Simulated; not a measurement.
# Er2Cl6, r2SCAN: a self-consistent calculation at fixed positions

Program: an electronic-structure code (development build), plane waves with its own PAW datasets. The cell is strained, with displaced atoms. It was generated, and needn't be a real material.

## Input

Lengths are in Å, energies in eV and positions fractional. Keys for the starting density, mixing and convergence are left out.

```yaml
crystal:
  lattice:
    - [3.493315, 6.076239, -0.029729]
    - [3.492743, -6.075908, 0.000725]
    - [2.334421, 0.01542, -5.893951]
  atoms:
    - { symbol: Er, position: [0.172553, 0.864798, 0.975829], spin: 3.0 }
    - { symbol: Er, position: [0.831666, 0.142217, 0.990851], spin: -3.0 }
    - { symbol: Cl, position: [0.214236, 0.207095, 0.769094] }
    - { symbol: Cl, position: [0.786339, 0.775042, 0.252582] }
    - { symbol: Cl, position: [0.406425, 0.061725, 0.273859] }
    - { symbol: Cl, position: [0.943328, 0.581193, 0.770811] }
    - { symbol: Cl, position: [0.604001, 0.956466, 0.737512] }
    - { symbol: Cl, position: [0.067761, 0.411175, 0.234904] }
kpoints:
  mp_grid: { grid: [3, 3, 3], shift: [0.0, 0.5, 0.0] }
magnetization:
  spin_polarized: true
scf:
  occupations: { method: gaussian, width: 0.0393 }
hamiltonian:
  pseudopotentials: { kind: paw }
  xc: r2scan
basis:
  ecutwfc: 500
```

## Result

- Free energy: -30720.0509 eV per cell, -3840.0064 eV per atom (its zero depends on the PAW datasets)
- Energy extrapolated to zero smearing: -30720.0509 eV per cell
- Valence electrons: 86
- k-points at the start of the run: 14
- Spin: collinear
- Total spin moment of the cell: about 0.0 μB

Electrons near each atom are the smooth valence density's integral over a sphere (radii in Å: Er 1.40, Cl 1.28). The spheres may overlap, only waves up to 11 Å⁻¹ are summed, and the values aren't ionic charges. The spin moments are the program's own, from other spheres that don't overlap.

| Atom | Electrons | Spin moment, μB |
|---|---|---|
| Er 1 | 19.77 | 2.95 |
| Er 2 | 19.70 | -2.96 |
| Cl 3 | 6.36 | 0.00 |
| Cl 4 | 6.26 | 0.00 |
| Cl 5 | 6.19 | 0.00 |
| Cl 6 | 6.25 | 0.00 |
| Cl 7 | 6.26 | 0.00 |
| Cl 8 | 6.21 | 0.00 |

Long-wave Fourier components of the smooth valence density, as its integral over the cell times exp(-iG·r), in electrons:

| h k l | d, Å | Re | Im |
|---|---|---|---|
| 1 -1 0 | 6.076 | -16.1 | -0.57 |
| 0 0 1 | 5.884 | 38.2 | 3.75 |
| 0 1 0 | 5.725 | 27.5 | -1.26 |
| 1 0 0 | 5.717 | 21.9 | -0.31 |
| 1 0 1 | 5.010 | 21.1 | 1.48 |
| 0 1 1 | 4.998 | 21.2 | 2.08 |
| 1 -1 1 | 4.238 | -10.5 | -1.77 |
| 1 -1 -1 | 4.216 | -12.9 | 2.22 |
| 0 1 -1 | 3.563 | 18.5 | -3.67 |
| 1 0 -1 | 3.555 | 15.5 | -2.24 |
| 1 -2 0 | 3.438 | -29.0 | -1.40 |
| 2 -1 0 | 3.433 | -30.7 | 0.21 |
| 1 1 1 | 3.430 | 30.0 | 2.35 |
| 2 -1 1 | 3.265 | -6.73 | -5.16 |

This state isn't known to be the ground state. An open f shell has many self-consistent states, and a run often ends in a higher one.
